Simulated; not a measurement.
# La4Fe4O12, PBE +U: a self-consistent calculation at fixed positions

Program: an electronic-structure code (development build), plane waves with its own PAW datasets. The cell matches entry 1561808 of the Crystallography Open Database, at 0.966 times its volume per atom.

## Input

Lengths are in Å, energies in eV and positions fractional. Keys for the starting density, mixing and convergence are left out.

```yaml
crystal:
  lattice:
    - [2.78191326, -1.60613688, 9.01671391]
    - [-2.78191326, 1.60613688, 4.50835695]
    - [2.78191326, 4.81841065, 0.0]
  atoms:
    - { symbol: La, position: [0.25, 0.25, 0.0] }
    - { symbol: La, position: [0.75, 0.25, 0.5] }
    - { symbol: La, position: [0.25, 0.75, 0.5] }
    - { symbol: La, position: [0.75, 0.75, 0.0] }
    - { symbol: Fe, position: [0.0, 0.0, 0.0], spin: 4.0 }
    - { symbol: Fe, position: [0.5, 0.0, 0.5], spin: 4.0 }
    - { symbol: Fe, position: [0.0, 0.5, 0.5], spin: -4.0 }
    - { symbol: Fe, position: [0.5, 0.5, 0.0], spin: -4.0 }
    - { symbol: O, position: [0.02893, 0.19204, 0.27893] }
    - { symbol: O, position: [0.52893, 0.19204, 0.77893] }
    - { symbol: O, position: [0.47102, 0.30786, 0.27898] }
    - { symbol: O, position: [0.97102, 0.30786, 0.77898] }
    - { symbol: O, position: [0.24995, 0.75, 0.94209] }
    - { symbol: O, position: [0.74995, 0.75, 0.44209] }
    - { symbol: O, position: [0.47107, 0.80796, 0.22107] }
    - { symbol: O, position: [0.97107, 0.80796, 0.72107] }
    - { symbol: O, position: [0.02898, 0.69214, 0.22102] }
    - { symbol: O, position: [0.52898, 0.69214, 0.72102] }
    - { symbol: O, position: [0.25005, 0.25, 0.55791] }
    - { symbol: O, position: [0.75005, 0.25, 0.05791] }
kpoints:
  mp_grid: { grid: [3, 4, 3], shift: [0.0, 0.5, 0.5] }
magnetization:
  spin_polarized: true
scf:
  occupations: { method: methfessel_paxton, width: 0.0341 }
hamiltonian:
  pseudopotentials: { kind: paw }
  xc: pbe
  hubbard:
    projectors: all-electron-ortho-atomic
    sites: [{ species: Fe, l: d, u_eff: 1.46 }]
basis:
  ecutwfc: 420
```

## Result

- Free energy: -49746.8464 eV per cell, -2487.3423 eV per atom (its zero depends on the PAW datasets)
- Energy extrapolated to zero smearing: -49746.8464 eV per cell
- Valence electrons: 180
- k-points at the start of the run: 18
- Spin: collinear
- Total spin moment of the cell: about 0.0 μB

Electrons near each atom are the smooth valence density's integral over a sphere (radii in Å: La 1.40, Fe 1.40, O 0.95). The spheres may overlap, only waves up to 11 Å⁻¹ are summed, and the values aren't ionic charges. The spin moments are the program's own, from other spheres that don't overlap.

| Atom | Electrons | Spin moment, μB |
|---|---|---|
| La 1 | 8.16 | 0.00 |
| La 2 | 8.16 | 0.00 |
| La 3 | 8.16 | 0.00 |
| La 4 | 8.16 | 0.00 |
| Fe 5 | 16.14 | 3.66 |
| Fe 6 | 16.14 | 3.66 |
| Fe 7 | 16.14 | -3.66 |
| Fe 8 | 16.14 | -3.66 |
| O 9 | 5.71 | 0.00 |
| O 10 | 5.71 | 0.00 |
| O 11 | 5.71 | 0.00 |
| O 12 | 5.71 | 0.00 |
| O 13 | 5.71 | 0.00 |
| O 14 | 5.71 | 0.00 |
| O 15 | 5.71 | 0.00 |
| O 16 | 5.71 | 0.00 |
| O 17 | 5.71 | 0.00 |
| O 18 | 5.71 | 0.00 |
| O 19 | 5.71 | 0.00 |
| O 20 | 5.71 | 0.00 |

Long-wave Fourier components of the smooth valence density, as its integral over the cell times exp(-iG·r), in electrons:

| h k l | d, Å | Re | Im |
|---|---|---|---|
| 2 1 0 | 4.508 | 0.04 | 0.00 |
| 2 0 0 | 3.924 | 45.4 | 0.00 |
| 1 1 -1 | 3.924 | 45.4 | 0.00 |
| 1 1 1 | 3.924 | 45.4 | 0.00 |
| 1 -1 1 | 2.782 | 37.6 | 0.00 |
| 0 0 2 | 2.782 | 37.6 | 0.00 |
| 1 -1 -1 | 2.782 | 37.6 | 0.00 |
| 3 1 1 | 2.768 | 41.8 | 0.00 |
| 2 2 0 | 2.768 | 41.8 | 0.00 |
| 3 1 -1 | 2.768 | 41.8 | 0.00 |
| 3 0 1 | 2.368 | -20.6 | 0.00 |
| 1 2 -1 | 2.368 | 20.6 | 0.00 |
| 2 1 -2 | 2.368 | -20.6 | 0.00 |
| 2 1 2 | 2.368 | 20.6 | 0.00 |

This state isn't known to be the ground state.
